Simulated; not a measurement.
# Rh3La, a composed functional: a self-consistent calculation at fixed positions

Program: an electronic-structure code (development build), plane waves with its own PAW datasets. The cell is a known structure type with other elements put in, then strained and with its atoms displaced. It was generated, and needn't be a real material.

## Input

Lengths are in Å, energies in eV and positions fractional. Keys for the starting density, mixing and convergence are left out.

```yaml
crystal:
  lattice:
    - [3.952108, -0.000529, 0.019095]
    - [-0.000529, 4.213156, -0.017241]
    - [0.019095, -0.017241, 4.098806]
  atoms:
    - { symbol: Rh, position: [0.012408, 0.495144, 0.488949] }
    - { symbol: Rh, position: [0.494965, 0.057153, 0.502143] }
    - { symbol: Rh, position: [0.517526, 0.501081, 0.009784] }
    - { symbol: La, position: [0.97604, 0.962847, 0.039634] }
kpoints:
  mp_grid: { grid: [5, 4, 5], shift: [0.0, 0.5, 0.0] }
magnetization:
  spin_polarized: false
scf:
  occupations: { method: gaussian, width: 0.1015 }
  lower_state_search: "off"
hamiltonian:
  pseudopotentials: { kind: paw }
  xc: { exchange: r2scan, correlation: pbe }
basis:
  ecutwfc: 500
```

## Result

- Free energy: -25509.2879 eV per cell, -6377.3220 eV per atom (its zero depends on the PAW datasets)
- Energy extrapolated to zero smearing: -25509.2811 eV per cell
- Valence electrons: 62
- k-points at the start of the run: 50
- Spin: not polarised

Electrons near each atom are the smooth valence density's integral over a sphere (radii in Å: Rh 1.40, La 1.40). The spheres may overlap, only waves up to 11 Å⁻¹ are summed, and the values aren't ionic charges.

| Atom | Electrons |
|---|---|
| Rh 1 | 16.35 |
| Rh 2 | 16.38 |
| Rh 3 | 16.37 |
| La 4 | 8.65 |

Long-wave Fourier components of the smooth valence density, as its integral over the cell times exp(-iG·r), in electrons:

| h k l | d, Å | Re | Im |
|---|---|---|---|
| 0 1 0 | 4.213 | -7.99 | -3.52 |
| 0 0 1 | 4.099 | -7.14 | -3.10 |
| 1 0 0 | 3.952 | -6.98 | 0.92 |
| 0 1 -1 | 2.950 | -6.50 | 4.44 |
| 0 1 1 | 2.926 | -5.98 | 5.55 |
| 1 -1 0 | 2.883 | -5.86 | -4.22 |
| 1 1 0 | 2.882 | -6.41 | 4.03 |
| 1 0 1 | 2.858 | -6.47 | 1.68 |
| 1 0 -1 | 2.832 | -6.77 | 3.89 |
| 1 -1 1 | 2.372 | 26.9 | 0.63 |
| 1 1 1 | 2.359 | 26.9 | -3.80 |
| 1 1 -1 | 2.356 | 26.6 | -2.68 |
| 1 -1 -1 | 2.344 | 26.5 | 1.82 |
| 0 2 0 | 2.107 | 21.3 | -3.77 |

This state isn't known to be the ground state.
